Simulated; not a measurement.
# Cr6Al2B8, a composed functional: a self-consistent calculation at fixed positions

Program: an electronic-structure code (development build), plane waves with its own PAW datasets. The cell matches entry 1540346 of the Crystallography Open Database, at 0.992 times its volume per atom.

## Input

Lengths are in Å, energies in eV and positions fractional. Keys for the starting density, mixing and convergence are left out.

```yaml
crystal:
  lattice:
    - [2.97229996, 7.98930291, 0.0]
    - [2.97229996, -7.98930291, 0.0]
    - [0.0, 0.0, 2.95235164]
  atoms:
    - { symbol: Cr, position: [0.156, 0.844, 0.0], spin: 1.26 }
    - { symbol: Cr, position: [0.656, 0.344, 0.0], spin: -1.26 }
    - { symbol: Cr, position: [0.344, 0.656, 0.0], spin: 1.26 }
    - { symbol: Cr, position: [0.844, 0.156, 0.0], spin: 1.26 }
    - { symbol: Al, position: [0.0, 0.5, 0.5] }
    - { symbol: Al, position: [0.5, 0.0, 0.5] }
    - { symbol: B, position: [0.356, 0.144, 0.5] }
    - { symbol: B, position: [0.856, 0.644, 0.5] }
    - { symbol: B, position: [0.144, 0.356, 0.5] }
    - { symbol: B, position: [0.644, 0.856, 0.5] }
    - { symbol: B, position: [0.053, 0.947, 0.5] }
    - { symbol: B, position: [0.553, 0.447, 0.5] }
    - { symbol: B, position: [0.447, 0.553, 0.5] }
    - { symbol: B, position: [0.947, 0.053, 0.5] }
    - { symbol: Cr, position: [0.25, 0.25, 0.0], spin: -1.26 }
    - { symbol: Cr, position: [0.75, 0.75, 0.0], spin: -1.26 }
kpoints:
  mp_grid: { grid: [3, 3, 6], shift: [0.0, 0.0, 0.5] }
magnetization:
  spin_polarized: true
scf:
  occupations: { method: fermi_dirac }
  lower_state_search: "off"
hamiltonian:
  pseudopotentials: { kind: paw }
  xc:
    exchange: { pbe: { weight: 1.0, kappa: 0.94, mu: 0.1715 } }
    correlation: { pbe: 1.0 }
basis:
  ecutwfc: 420
```

## Result

- Free energy: -22478.6731 eV per cell, -1404.9171 eV per atom (its zero depends on the PAW datasets)
- Valence electrons: 114
- Spin: collinear
- Total spin moment of the cell: about -0.4 μB

Electrons near each atom are the smooth valence density's integral over a sphere (radii in Å: Cr 1.40, Al 1.40, B 1.15). The spheres may overlap, only waves up to 11 Å⁻¹ are summed, and the values aren't ionic charges. The spin moments are the program's own, from other spheres that don't overlap.

| Atom | Electrons | Spin moment, μB |
|---|---|---|
| Cr 1 | 14.02 | 0.08 |
| Cr 2 | 14.02 | 0.08 |
| Cr 3 | 14.02 | 0.08 |
| Cr 4 | 14.02 | 0.08 |
| Al 5 | 2.72 | 0.00 |
| Al 6 | 2.72 | 0.00 |
| B 7 | 3.43 | 0.00 |
| B 8 | 3.43 | 0.00 |
| B 9 | 3.43 | 0.00 |
| B 10 | 3.43 | 0.00 |
| B 11 | 3.64 | 0.00 |
| B 12 | 3.64 | 0.00 |
| B 13 | 3.64 | 0.00 |
| B 14 | 3.64 | 0.00 |
| Cr 15 | 14.23 | -0.36 |
| Cr 16 | 14.23 | -0.36 |

Long-wave Fourier components of the smooth valence density, as its integral over the cell times exp(-iG·r), in electrons:

| h k l | d, Å | Re | Im |
|---|---|---|---|
| 1 -1 0 | 7.989 | 12.4 | 0.00 |
| 2 -2 0 | 3.995 | -12.0 | 0.00 |
| 1 1 0 | 2.972 | 17.8 | 0.00 |
| 0 0 1 | 2.952 | 43.9 | 0.00 |
| 0 2 0 | 2.786 | -27.9 | 0.00 |
| 2 0 0 | 2.786 | -27.9 | 0.00 |
| 1 -1 1 | 2.769 | -0.08 | 0.00 |
| 1 -1 -1 | 2.769 | -0.08 | 0.00 |
| 3 -3 0 | 2.663 | 43.4 | 0.00 |
| 1 -3 0 | 2.385 | -34.1 | 0.00 |
| 3 -1 0 | 2.385 | -34.1 | 0.00 |
| 2 -2 1 | 2.374 | -4.41 | 0.00 |
| 2 -2 -1 | 2.374 | -4.41 | 0.00 |
| 1 1 1 | 2.095 | 13.5 | 0.00 |

This state isn't known to be the ground state.
